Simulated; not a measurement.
# Se2Na2Cu2, r2SCAN with spin-orbit coupling: a self-consistent calculation at fixed positions

Program: an electronic-structure code (development build), plane waves with its own PAW datasets. The cell matches entry 7221370 of the Crystallography Open Database, at 1.030 times its volume per atom.

## Input

Lengths are in Å, energies in eV and positions fractional. Keys for the starting density, mixing and convergence are left out.

```yaml
crystal:
  lattice:
    - [4.140578, 0.0, 0.0]
    - [0.0, 4.140578, 0.0]
    - [0.0, 0.0, 6.887498]
  atoms:
    - { symbol: Se, position: [0.25, 0.25, 0.723] }
    - { symbol: Se, position: [0.75, 0.75, 0.277] }
    - { symbol: Na, position: [0.25, 0.25, 0.151] }
    - { symbol: Na, position: [0.75, 0.75, 0.849] }
    - { symbol: Cu, position: [0.75, 0.25, 0.5] }
    - { symbol: Cu, position: [0.25, 0.75, 0.5] }
kpoints:
  mp_grid: { grid: [4, 4, 3], shift: [0.0, 0.0, 0.0] }
magnetization:
  noncollinear: true
  spin_orbit: true
scf:
  occupations: { method: fermi_dirac, width: 0.0973 }
hamiltonian:
  pseudopotentials: { kind: paw_fr }
  xc: r2scan
basis:
  ecutwfc: 500
```

## Result

- Free energy: -27190.0712 eV per cell, -4531.6785 eV per atom (its zero depends on the PAW datasets)
- Energy extrapolated to zero smearing: -27190.0674 eV per cell
- Valence electrons: 88
- k-points at the start of the run: 12
- Spin: spinor wavefunctions, with every site's spin moment under 0.01 μB

Electrons near each atom are the smooth valence density's integral over a sphere (radii in Å: Se 1.40, Na 1.40, Cu 1.40). The spheres may overlap, only waves up to 11 Å⁻¹ are summed, and the values aren't ionic charges.

| Atom | Electrons |
|---|---|
| Se 1 | 15.19 |
| Se 2 | 15.19 |
| Na 3 | 8.31 |
| Na 4 | 8.31 |
| Cu 5 | 18.44 |
| Cu 6 | 18.44 |

Long-wave Fourier components of the smooth valence density, as its integral over the cell times exp(-iG·r), in electrons:

| h k l | d, Å | Re | Im |
|---|---|---|---|
| 0 0 1 | 6.888 | -31.3 | 0.00 |
| 0 1 1 | 3.549 | 12.3 | 0.00 |
| 0 1 -1 | 3.549 | -12.3 | 0.00 |
| 1 0 1 | 3.549 | 12.3 | 0.00 |
| 1 0 -1 | 3.549 | -12.3 | 0.00 |
| 0 0 2 | 3.444 | 3.85 | 0.00 |
| 1 1 0 | 2.928 | -5.75 | 0.00 |
| 1 -1 0 | 2.928 | 5.75 | 0.00 |
| 1 1 1 | 2.695 | -31.8 | 0.00 |
| 1 1 -1 | 2.695 | -31.8 | 0.00 |
| 1 -1 1 | 2.695 | 31.8 | 0.00 |
| 1 -1 -1 | 2.695 | 31.8 | 0.00 |
| 0 1 2 | 2.648 | -18.5 | 0.00 |
| 0 1 -2 | 2.648 | 18.5 | 0.00 |

This state isn't known to be the ground state.
